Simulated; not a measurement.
# Hg2I2, PBE with spin-orbit coupling: a self-consistent calculation at fixed positions

Program: an electronic-structure code (development build), plane waves with its own PAW datasets. The cell matches entry 9008980 of the Crystallography Open Database, at 1.000 times its volume per atom.

## Input

Lengths are in Å, energies in eV and positions fractional. Keys for the starting density, mixing and convergence are left out.

```yaml
crystal:
  lattice:
    - [-2.46676203, 2.46676203, 5.81711791]
    - [2.46676203, -2.46676203, 5.81711791]
    - [2.46676203, 2.46676203, -5.81711791]
  atoms:
    - { symbol: Hg, position: [0.116, 0.116, 0.0] }
    - { symbol: Hg, position: [0.884, 0.884, 0.0] }
    - { symbol: I, position: [0.347, 0.347, 0.0] }
    - { symbol: I, position: [0.653, 0.653, 0.0] }
kpoints:
  mp_grid: { grid: [4, 4, 5], shift: [0.5, 0.5, 0.0] }
magnetization:
  noncollinear: true
  spin_orbit: true
scf:
  occupations: { method: fermi_dirac, width: 0.0405 }
hamiltonian:
  pseudopotentials: { kind: paw_fr }
  xc: pbe
basis:
  ecutwfc: 420
```

## Result

- Free energy: -42740.9813 eV per cell, -10685.2453 eV per atom (its zero depends on the PAW datasets)
- Energy extrapolated to zero smearing: -42740.9813 eV per cell
- Valence electrons: 74
- k-points at the start of the run: 26
- Spin: spinor wavefunctions, with every site's spin moment under 0.01 μB

Electrons near each atom are the smooth valence density's integral over a sphere (radii in Å: Hg 1.40, I 1.40). The spheres may overlap, only waves up to 11 Å⁻¹ are summed, and the values aren't ionic charges.

| Atom | Electrons |
|---|---|
| Hg 1 | 18.53 |
| Hg 2 | 18.53 |
| I 3 | 15.09 |
| I 4 | 15.09 |

Long-wave Fourier components of the smooth valence density, as its integral over the cell times exp(-iG·r), in electrons:

| h k l | d, Å | Re | Im |
|---|---|---|---|
| 1 1 -1 | 5.817 | -6.07 | 0.00 |
| 0 1 0 | 4.542 | 8.74 | 0.00 |
| 0 1 -1 | 4.542 | 8.74 | 0.00 |
| 1 0 0 | 4.542 | 8.74 | 0.00 |
| 1 0 -1 | 4.542 | 8.74 | 0.00 |
| 0 0 1 | 3.489 | 50.6 | 0.00 |
| 1 -1 0 | 3.489 | 50.6 | 0.00 |
| 1 2 -1 | 3.049 | 5.37 | 0.00 |
| 1 2 -2 | 3.049 | 5.37 | 0.00 |
| 2 1 -1 | 3.049 | 5.37 | 0.00 |
| 2 1 -2 | 3.049 | 5.37 | 0.00 |
| 0 2 -1 | 2.992 | -4.11 | 0.00 |
| 1 1 0 | 2.992 | -4.11 | 0.00 |
| 1 1 -2 | 2.992 | -4.11 | 0.00 |

This state isn't known to be the ground state.
